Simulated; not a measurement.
# Be17, revPBE: a self-consistent calculation at fixed positions

Program: an electronic-structure code (development build), plane waves with its own PAW datasets. The cell is a slab in vacuum. It was generated, and needn't be a real material.

## Input

Lengths are in Å, energies in eV and positions fractional. Keys for the starting density, mixing and convergence are left out.

```yaml
crystal:
  lattice:
    - [2.680206, 0.0, 0.0]
    - [-0.834237, -2.363472, 0.0]
    - [0.0, 0.0, 54.53394662]
  atoms:
    - { symbol: Be, position: [0.644317, 0.675235, 0.15586622] }
    - { symbol: Be, position: [0.376762, 0.379245, 0.20190039] }
    - { symbol: Be, position: [0.843921, 0.741068, 0.24344079] }
    - { symbol: Be, position: [0.446796, 0.24155, 0.28780085] }
    - { symbol: Be, position: [0.79167, 0.891697, 0.33028594] }
    - { symbol: Be, position: [0.29843, 0.615169, 0.37177638] }
    - { symbol: Be, position: [0.920931, 0.908428, 0.41969896] }
    - { symbol: Be, position: [0.541404, 0.436179, 0.45783349] }
    - { symbol: Be, position: [0.069486, 0.049296, 0.50636056] }
    - { symbol: Be, position: [0.633409, 0.587997, 0.54703316] }
    - { symbol: Be, position: [0.1538, 0.026757, 0.58554921] }
    - { symbol: Be, position: [0.63179, 0.624066, 0.62577012] }
    - { symbol: Be, position: [0.143383, 0.165023, 0.66696167] }
    - { symbol: Be, position: [0.670536, 0.731672, 0.7161211] }
    - { symbol: Be, position: [0.263257, 0.085087, 0.75950188] }
    - { symbol: Be, position: [0.732075, 0.8338, 0.80346215] }
    - { symbol: Be, position: [0.280014, 0.060839, 0.84413378] }
kpoints:
  mp_grid: { grid: [7, 7, 1], shift: [0.5, 0.5, 0.0] }
magnetization:
  spin_polarized: false
scf:
  occupations: { method: fermi_dirac, width: 0.0298 }
  lower_state_search: "off"
hamiltonian:
  pseudopotentials: { kind: paw }
  xc: revpbe
efield:
  axis: 3
  dipole_correction: true
  amplitude: -0.237
basis:
  ecutwfc: 420
```

## Result

- Free energy: -1571.9467 eV per cell, -92.4675 eV per atom (its zero depends on the PAW datasets)
- Energy extrapolated to zero smearing: -1571.9373 eV per cell
- Valence electrons: 34
- k-points at the start of the run: 25
- Spin: not polarised

Electrons near each atom are the smooth valence density's integral over a sphere (radii in Å: Be 1.31). The spheres may overlap, only waves up to 11 Å⁻¹ are summed, and the values aren't ionic charges.

| Atom | Electrons |
|---|---|
| Be 1 | 1.28 |
| Be 2 | 1.35 |
| Be 3 | 1.36 |
| Be 4 | 1.35 |
| Be 5 | 1.38 |
| Be 6 | 1.34 |
| Be 7 | 1.38 |
| Be 8 | 1.38 |
| Be 9 | 1.34 |
| Be 10 | 1.43 |
| Be 11 | 1.44 |
| Be 12 | 1.40 |
| Be 13 | 1.33 |
| Be 14 | 1.31 |
| Be 15 | 1.34 |
| Be 16 | 1.38 |
| Be 17 | 1.32 |

Long-wave Fourier components of the smooth valence density, as its integral over the cell times exp(-iG·r), in electrons:

| h k l | d, Å | Re | Im |
|---|---|---|---|
| 0 0 1 | 54.534 | -11.2 | 0.16 |
| 0 0 2 | 27.267 | -6.96 | -0.08 |
| 0 0 3 | 18.178 | -2.93 | 0.61 |
| 0 0 4 | 13.633 | 0.57 | -0.78 |
| 0 0 5 | 10.907 | 3.05 | 0.00 |
| 0 0 6 | 9.089 | 1.84 | 0.27 |
| 0 0 7 | 7.791 | 0.90 | -0.15 |
| 0 0 8 | 6.817 | -1.11 | 0.24 |
| 0 0 9 | 6.059 | -0.77 | 0.36 |
| 0 0 10 | 5.453 | -1.94 | -0.93 |
| 0 0 11 | 4.958 | 0.33 | 0.31 |
| 0 0 12 | 4.545 | 0.74 | -0.09 |
| 0 0 13 | 4.195 | 0.64 | 0.87 |
| 0 0 14 | 3.895 | 1.21 | -0.82 |

This state isn't known to be the ground state.
